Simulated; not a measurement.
# Pd3Gd3Mg3, PBE: a self-consistent calculation at fixed positions

Program: an electronic-structure code (development build), plane waves with its own PAW datasets. The cell matches entry 1537261 of the Crystallography Open Database, at 0.998 times its volume per atom.

## Input

Lengths are in Å, energies in eV and positions fractional. Keys for the starting density, mixing and convergence are left out.

```yaml
crystal:
  lattice:
    - [7.49508363, 0.0, 0.0]
    - [-3.74754181, 6.49093627, 0.0]
    - [0.0, 0.0, 4.03781268]
  atoms:
    - { symbol: Pd, position: [0.3333, 0.6667, 0.5], spin: 1.0 }
    - { symbol: Pd, position: [0.6667, 0.3333, 0.5], spin: -1.0 }
    - { symbol: Gd, position: [0.41365, 0.0, 0.0], spin: 7.0 }
    - { symbol: Gd, position: [0.58635, 0.58635, 0.0], spin: -7.0 }
    - { symbol: Gd, position: [0.0, 0.41365, 0.0], spin: 7.0 }
    - { symbol: Pd, position: [0.0, 0.0, 0.0], spin: -1.0 }
    - { symbol: Mg, position: [0.7574, 0.0, 0.5] }
    - { symbol: Mg, position: [0.2426, 0.2426, 0.5] }
    - { symbol: Mg, position: [0.0, 0.7574, 0.5] }
kpoints:
  mp_grid: { grid: [3, 3, 5], shift: [0.0, 0.0, 0.5] }
magnetization:
  spin_polarized: true
scf:
  occupations: { method: methfessel_paxton, width: 0.0448 }
hamiltonian:
  pseudopotentials: { kind: paw }
  xc: pbe
basis:
  ecutwfc: 420
```

## Result

- Free energy: -54692.6841 eV per cell, -6076.9649 eV per atom (its zero depends on the PAW datasets)
- Energy extrapolated to zero smearing: -54692.6842 eV per cell
- Valence electrons: 138
- k-points at the start of the run: 15
- Spin: collinear
- Total spin moment of the cell: about 7.1 μB

Electrons near each atom are the smooth valence density's integral over a sphere (radii in Å: Pd 1.40, Gd 1.40, Mg 1.40). The spheres may overlap, only waves up to 11 Å⁻¹ are summed, and the values aren't ionic charges. The spin moments are the program's own, from other spheres that don't overlap.

| Atom | Electrons | Spin moment, μB |
|---|---|---|
| Pd 1 | 17.33 | 0.00 |
| Pd 2 | 17.33 | 0.00 |
| Gd 3 | 15.71 | 6.99 |
| Gd 4 | 15.71 | -7.00 |
| Gd 5 | 15.71 | 6.99 |
| Pd 6 | 17.38 | 0.00 |
| Mg 7 | 9.08 | 0.00 |
| Mg 8 | 9.08 | 0.01 |
| Mg 9 | 9.08 | 0.00 |

Long-wave Fourier components of the smooth valence density, as its integral over the cell times exp(-iG·r), in electrons:

| h k l | d, Å | Re | Im |
|---|---|---|---|
| 0 1 0 | 6.491 | -1.18 | 0.00 |
| 1 0 0 | 6.491 | -1.18 | 0.00 |
| 1 -1 0 | 6.491 | -1.19 | 0.00 |
| 0 0 1 | 4.038 | 0.38 | 0.00 |
| 1 1 0 | 3.748 | 18.3 | -8.63 |
| 1 -2 0 | 3.748 | 18.3 | -8.63 |
| 2 -1 0 | 3.748 | 18.3 | 8.63 |
| 0 1 1 | 3.429 | 9.27 | 0.00 |
| 0 1 -1 | 3.429 | 9.27 | 0.00 |
| 1 0 1 | 3.429 | 9.27 | 0.00 |
| 1 0 -1 | 3.429 | 9.27 | 0.00 |
| 1 -1 1 | 3.429 | 9.29 | 0.00 |
| 1 -1 -1 | 3.429 | 9.29 | 0.00 |
| 0 2 0 | 3.245 | 14.1 | 0.00 |

This state isn't known to be the ground state.
